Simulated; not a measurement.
# Sb, PBE: a self-consistent calculation at fixed positions

Program: an electronic-structure code (development build), plane waves with its own PAW datasets. The system is an isolated atom, molecule or cluster in a periodic box.

## Input

Lengths are in Å, energies in eV and positions fractional. Keys for the starting density, mixing and convergence are left out.

```yaml
crystal:
  lattice:
    - [8.434964, 0.0, 0.0]
    - [0.0, 8.434964, 0.0]
    - [0.0, 0.0, 8.434964]
  atoms:
    - { symbol: Sb, position: [0.5, 0.5, 0.5], spin: 3.0 }
kpoints:
  mp_grid: { grid: [1, 1, 1], shift: [0.0, 0.0, 0.0] }
magnetization:
  spin_polarized: true
scf:
  occupations: { method: gaussian, width: 0.0248 }
hamiltonian:
  pseudopotentials: { kind: paw }
  xc: pbe
basis:
  ecutwfc: 420
```

## Result

- Free energy: -6481.7782 eV per cell, -6481.7782 eV per atom (its zero depends on the PAW datasets)
- Energy extrapolated to zero smearing: -6481.7782 eV per cell
- Valence electrons: 15
- k-points at the start of the run: 1
- Spin: collinear
- Total spin moment of the cell: about 3.0 μB

Electrons near each atom are the smooth valence density's integral over a sphere (radii in Å: Sb 1.40). The spheres may overlap, only waves up to 11 Å⁻¹ are summed, and the values aren't ionic charges. The spin moments are the program's own, from other spheres that don't overlap.

| Atom | Electrons | Spin moment, μB |
|---|---|---|
| Sb 1 | 12.82 | 2.99 |

Long-wave Fourier components of the smooth valence density, as its integral over the cell times exp(-iG·r), in electrons:

| h k l | d, Å | Re | Im |
|---|---|---|---|
| 0 0 1 | 8.435 | -13.8 | 0.00 |
| 0 1 0 | 8.435 | -13.8 | 0.00 |
| 1 0 0 | 8.435 | -13.8 | 0.00 |
| 0 1 1 | 5.964 | 12.7 | 0.00 |
| 0 1 -1 | 5.964 | 12.7 | 0.00 |
| 1 0 1 | 5.964 | 12.7 | 0.00 |
| 1 0 -1 | 5.964 | 12.7 | 0.00 |
| 1 1 0 | 5.964 | 12.7 | 0.00 |
| 1 -1 0 | 5.964 | 12.7 | 0.00 |
| 1 1 1 | 4.870 | -11.8 | 0.00 |
| 1 1 -1 | 4.870 | -11.8 | 0.00 |
| 1 -1 1 | 4.870 | -11.8 | 0.00 |
| 1 -1 -1 | 4.870 | -11.8 | 0.00 |
| 0 0 2 | 4.218 | 11.1 | 0.00 |

This state isn't known to be the ground state.
